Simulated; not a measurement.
# Br8RuGa2, PBE: a self-consistent calculation at fixed positions

Program: an electronic-structure code (development build), plane waves with its own PAW datasets. The cell is disordered. It was generated, and needn't be a real material.

## Input

Lengths are in Å, energies in eV and positions fractional. Keys for the starting density, mixing and convergence are left out.

```yaml
crystal:
  lattice:
    - [7.539789, 0.687216, 1.037955]
    - [-0.465129, 7.71836, -1.153557]
    - [0.29834, 0.062922, 7.166101]
  atoms:
    - { symbol: Br, position: [0.592399, 0.343899, 0.880181] }
    - { symbol: Br, position: [0.387558, 0.425229, 0.528911] }
    - { symbol: Br, position: [0.688065, 0.925255, 0.624418] }
    - { symbol: Br, position: [0.390337, 0.725361, 0.898374] }
    - { symbol: Br, position: [0.189506, 0.72476, 0.34271] }
    - { symbol: Br, position: [0.872723, 0.504694, 0.158033] }
    - { symbol: Ru, position: [0.960299, 0.262728, 0.499745] }
    - { symbol: Br, position: [0.809804, 0.065836, 0.079123] }
    - { symbol: Br, position: [0.987436, 0.693854, 0.778888] }
    - { symbol: Ga, position: [0.219046, 0.089053, 0.791724] }
    - { symbol: Ga, position: [0.364425, 0.087341, 0.20616] }
kpoints:
  mp_grid: { grid: [3, 3, 3], shift: [0.0, 0.5, 0.5] }
magnetization:
  spin_polarized: false
scf:
  occupations: { method: fermi_dirac }
  lower_state_search: "off"
hamiltonian:
  pseudopotentials: { kind: paw }
  xc: pbe
basis:
  ecutwfc: 420
```

## Result

- Free energy: -35702.9130 eV per cell, -3245.7194 eV per atom (its zero depends on the PAW datasets)
- Energy extrapolated to zero smearing: -35702.4834 eV per cell
- Valence electrons: 98
- k-points at the start of the run: 14
- Spin: not polarised

Electrons near each atom are the smooth valence density's integral over a sphere (radii in Å: Br 1.40, Ru 1.40, Ga 1.40). The spheres may overlap, only waves up to 11 Å⁻¹ are summed, and the values aren't ionic charges.

| Atom | Electrons |
|---|---|
| Br 1 | 5.80 |
| Br 2 | 5.84 |
| Br 3 | 5.81 |
| Br 4 | 5.81 |
| Br 5 | 5.80 |
| Br 6 | 5.78 |
| Ru 7 | 14.31 |
| Br 8 | 5.83 |
| Br 9 | 5.77 |
| Ga 10 | 11.37 |
| Ga 11 | 11.39 |

Long-wave Fourier components of the smooth valence density, as its integral over the cell times exp(-iG·r), in electrons:

| h k l | d, Å | Re | Im |
|---|---|---|---|
| 0 1 0 | 7.734 | 11.2 | -16.5 |
| 1 0 0 | 7.516 | 6.51 | -11.0 |
| 0 0 1 | 6.984 | -2.70 | 5.88 |
| 1 0 1 | 5.651 | -11.2 | 1.16 |
| 0 1 -1 | 5.604 | 8.87 | 7.08 |
| 1 1 0 | 5.490 | -3.15 | -12.2 |
| 1 -1 0 | 5.295 | -5.86 | -5.50 |
| 0 1 1 | 4.845 | 3.49 | 8.66 |
| 1 -1 1 | 4.773 | -3.53 | -5.59 |
| 1 0 -1 | 4.709 | -12.1 | -1.58 |
| 1 1 1 | 4.378 | 0.23 | 6.52 |
| 1 1 -1 | 4.257 | -1.56 | -2.98 |
| 0 2 0 | 3.867 | -3.16 | -14.1 |
| 1 -1 -1 | 3.823 | 1.75 | -29.9 |

This state isn't known to be the ground state.
